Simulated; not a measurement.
# Na2Nb2O6, a composed functional: a self-consistent calculation at fixed positions

Program: an electronic-structure code (development build), plane waves with its own PAW datasets. The cell is disordered. It was generated, and needn't be a real material.

## Input

Lengths are in Å, energies in eV and positions fractional. Keys for the starting density, mixing and convergence are left out.

```yaml
crystal:
  lattice:
    - [3.989307, 0.370088, 0.233457]
    - [1.210189, 5.350326, -1.616546]
    - [-0.970001, 1.141357, 5.93164]
  atoms:
    - { symbol: Na, position: [0.397246, 0.107611, 0.597774] }
    - { symbol: Na, position: [0.266573, 0.979206, 0.043753] }
    - { symbol: Nb, position: [0.504307, 0.429026, 0.021299] }
    - { symbol: Nb, position: [0.881278, 0.640209, 0.732842] }
    - { symbol: O, position: [0.408746, 0.511438, 0.551227] }
    - { symbol: O, position: [0.214591, 0.378869, 0.323237] }
    - { symbol: O, position: [0.897707, 0.090322, 0.36507] }
    - { symbol: O, position: [0.860436, 0.695873, 0.125634] }
    - { symbol: O, position: [0.970728, 0.785816, 0.405299] }
    - { symbol: O, position: [0.79113, 0.41694, 0.38915] }
kpoints:
  mp_grid: { grid: [5, 4, 3], shift: [0.0, 0.0, 0.5] }
magnetization:
  spin_polarized: false
scf:
  occupations: { method: cold, width: 0.1362 }
  lower_state_search: "off"
hamiltonian:
  pseudopotentials: { kind: paw }
  xc: { exchange: r2scan, correlation: pbe }
basis:
  ecutwfc: 500
```

## Result

- Free energy: -15495.3290 eV per cell, -1549.5329 eV per atom (its zero depends on the PAW datasets)
- Energy extrapolated to zero smearing: -15495.3323 eV per cell
- Valence electrons: 80
- k-points at the start of the run: 31
- Spin: not polarised

Electrons near each atom are the smooth valence density's integral over a sphere (radii in Å: Na 1.40, Nb 1.40, O 0.95). The spheres may overlap, only waves up to 11 Å⁻¹ are summed, and the values aren't ionic charges.

| Atom | Electrons |
|---|---|
| Na 1 | 8.42 |
| Na 2 | 8.37 |
| Nb 3 | 10.91 |
| Nb 4 | 10.99 |
| O 5 | 5.51 |
| O 6 | 5.49 |
| O 7 | 5.45 |
| O 8 | 5.50 |
| O 9 | 5.43 |
| O 10 | 5.48 |

Long-wave Fourier components of the smooth valence density, as the integral over the cell of the density times exp(-iG·r), in electrons:

| h k l | d, Å | Re | Im |
|---|---|---|---|
| 0 0 1 | 6.056 | -5.75 | -6.34 |
| 0 1 0 | 5.454 | -11.7 | 0.98 |
| 0 1 -1 | 4.305 | 4.79 | 6.14 |
| 1 0 0 | 3.848 | 1.41 | -0.80 |
| 0 1 1 | 3.840 | -4.73 | 3.20 |
| 1 1 0 | 3.647 | -5.67 | 4.73 |
| 1 0 -1 | 3.322 | -6.10 | 4.37 |
| 1 1 -1 | 3.309 | 3.75 | 1.94 |
| 1 0 1 | 3.178 | -5.08 | -9.43 |
| 0 0 2 | 3.028 | 10.6 | -3.72 |
| 1 1 1 | 2.967 | 3.44 | -14.4 |
| 1 -1 0 | 2.805 | 10.6 | -21.7 |
| 0 1 -2 | 2.786 | -0.37 | -0.80 |
| 0 2 0 | 2.727 | 11.4 | -3.83 |

This state isn't known to be the ground state.
